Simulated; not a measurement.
# Mn2V4O8, PBE +U: a self-consistent calculation at fixed positions

Program: an electronic-structure code (development build), plane waves with its own PAW datasets. The cell matches entry 9014940 of the Crystallography Open Database, at 1.048 times its volume per atom.

## Input

Lengths are in Å, energies in eV and positions fractional. Keys for the starting density, mixing and convergence are left out.

```yaml
crystal:
  lattice:
    - [0.0, 4.32761085, 4.32761085]
    - [4.32761085, 0.0, 4.32761085]
    - [4.32761085, 4.32761085, 0.0]
  atoms:
    - { symbol: Mn, position: [0.0, 0.0, 0.0], spin: 4.5 }
    - { symbol: Mn, position: [0.25, 0.25, 0.25], spin: 4.5 }
    - { symbol: V, position: [0.625, 0.625, 0.625], spin: 2.0 }
    - { symbol: V, position: [0.125, 0.625, 0.625], spin: 2.0 }
    - { symbol: V, position: [0.625, 0.625, 0.125], spin: 2.0 }
    - { symbol: V, position: [0.625, 0.125, 0.625], spin: 2.0 }
    - { symbol: O, position: [0.3883, 0.3883, 0.3883] }
    - { symbol: O, position: [0.4149, 0.8617, 0.8617] }
    - { symbol: O, position: [0.3883, 0.3883, 0.8351] }
    - { symbol: O, position: [0.8617, 0.4149, 0.8617] }
    - { symbol: O, position: [0.8351, 0.3883, 0.3883] }
    - { symbol: O, position: [0.8617, 0.8617, 0.8617] }
    - { symbol: O, position: [0.3883, 0.8351, 0.3883] }
    - { symbol: O, position: [0.8617, 0.8617, 0.4149] }
kpoints:
  mp_grid: { grid: [4, 4, 4], shift: [0.0, 0.0, 0.0] }
magnetization:
  spin_polarized: true
scf:
  occupations: { method: fermi_dirac, width: 0.0276 }
hamiltonian:
  pseudopotentials: { kind: paw }
  xc: pbe
  hubbard:
    projectors: all-electron-ortho-atomic
    sites: [{ species: Mn, l: d, u: 2.67, j: 0.75 }]
basis:
  ecutwfc: 420
```

## Result

- Free energy: -23994.3079 eV per cell, -1713.8791 eV per atom (its zero depends on the PAW datasets)
- Energy extrapolated to zero smearing: -23994.2961 eV per cell
- Valence electrons: 130
- k-points at the start of the run: 8
- Spin: collinear
- Total spin moment of the cell: about 2.0 μB

Electrons near each atom are the smooth valence density's integral over a sphere (radii in Å: Mn 1.40, V 1.40, O 0.95). The spheres may overlap, only waves up to 11 Å⁻¹ are summed, and the values aren't ionic charges. The spin moments are the program's own, from other spheres that don't overlap.

| Atom | Electrons | Spin moment, μB |
|---|---|---|
| Mn 1 | 14.22 | 3.96 |
| Mn 2 | 14.22 | 3.96 |
| V 3 | 12.59 | -1.47 |
| V 4 | 12.59 | -1.47 |
| V 5 | 12.59 | -1.47 |
| V 6 | 12.59 | -1.47 |
| O 7 | 5.72 | 0.02 |
| O 8 | 5.72 | 0.02 |
| O 9 | 5.72 | 0.02 |
| O 10 | 5.72 | 0.02 |
| O 11 | 5.72 | 0.02 |
| O 12 | 5.72 | 0.02 |
| O 13 | 5.72 | 0.02 |
| O 14 | 5.72 | 0.02 |

Long-wave Fourier components of the smooth valence density, as its integral over the cell times exp(-iG·r), in electrons:

| h k l | d, Å | Re | Im |
|---|---|---|---|
| 0 0 1 | 4.997 | -6.24 | 6.24 |
| 0 1 0 | 4.997 | -6.24 | 6.24 |
| 1 0 0 | 4.997 | -6.24 | 6.24 |
| 1 1 1 | 4.997 | -6.24 | -6.24 |
| 0 1 -1 | 3.060 | 21.9 | 0.00 |
| 1 0 -1 | 3.060 | 21.9 | 0.00 |
| 1 1 2 | 3.060 | 21.9 | 0.00 |
| 1 2 1 | 3.060 | 21.9 | 0.00 |
| 1 -1 0 | 3.060 | 21.9 | 0.00 |
| 2 1 1 | 3.060 | 21.9 | 0.00 |
| 0 1 2 | 2.610 | 19.0 | 19.0 |
| 0 2 1 | 2.610 | 19.0 | 19.0 |
| 1 0 2 | 2.610 | 19.0 | 19.0 |
| 1 1 -1 | 2.610 | 19.0 | -19.0 |

This state isn't known to be the ground state.
